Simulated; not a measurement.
# O, PBE: a self-consistent calculation at fixed positions

Program: an electronic-structure code (development build), plane waves with its own PAW datasets. The system is an isolated atom, molecule or cluster in a periodic box.

## Input

Lengths are in Å, energies in eV and positions fractional. Keys for the starting density, mixing and convergence are left out.

```yaml
crystal:
  lattice:
    - [6.952341, 0.0, 0.0]
    - [0.0, 5.450622, 0.0]
    - [0.0, 0.0, 9.165096]
  atoms:
    - { symbol: O, position: [0.771192, 0.753955, 0.754448] }
kpoints:
  mp_grid: { grid: [1, 1, 1], shift: [0.0, 0.0, 0.0] }
magnetization:
  spin_polarized: false
scf:
  occupations: { method: fermi_dirac }
  lower_state_search: "off"
hamiltonian:
  pseudopotentials: { kind: paw }
  xc: pbe
basis:
  ecutwfc: 420
```

## Result

- Free energy: -560.3281 eV per cell, -560.3281 eV per atom (its zero depends on the PAW datasets)
- Energy extrapolated to zero smearing: -560.1372 eV per cell
- Valence electrons: 6
- k-points at the start of the run: 1
- Spin: not polarised

Electrons near each atom are the smooth valence density's integral over a sphere (radii in Å: O 0.95). The spheres may overlap, only waves up to 11 Å⁻¹ are summed, and the values aren't ionic charges.

| Atom | Electrons |
|---|---|
| O 1 | 5.00 |

Long-wave Fourier components of the smooth valence density, as its integral over the cell times exp(-iG·r), in electrons:

| h k l | d, Å | Re | Im |
|---|---|---|---|
| 0 0 1 | 9.165 | 0.16 | 5.75 |
| 1 0 0 | 6.952 | 0.74 | 5.53 |
| 1 0 1 | 5.539 | -5.28 | 0.86 |
| 1 0 -1 | 5.539 | 5.32 | -0.56 |
| 0 1 0 | 5.451 | 0.13 | 5.34 |
| 0 1 1 | 4.685 | -5.12 | 0.27 |
| 0 1 -1 | 4.685 | 5.13 | 0.02 |
| 0 0 2 | 4.582 | -5.08 | 0.28 |
| 1 1 0 | 4.290 | -4.92 | 0.78 |
| 1 -1 0 | 4.290 | 4.96 | -0.54 |
| 1 1 1 | 3.885 | -0.89 | -4.71 |
| 1 1 -1 | 3.885 | 0.62 | 4.76 |
| 1 -1 1 | 3.885 | 0.65 | 4.75 |
| 1 -1 -1 | 3.885 | -0.39 | -4.78 |

This state isn't known to be the ground state.
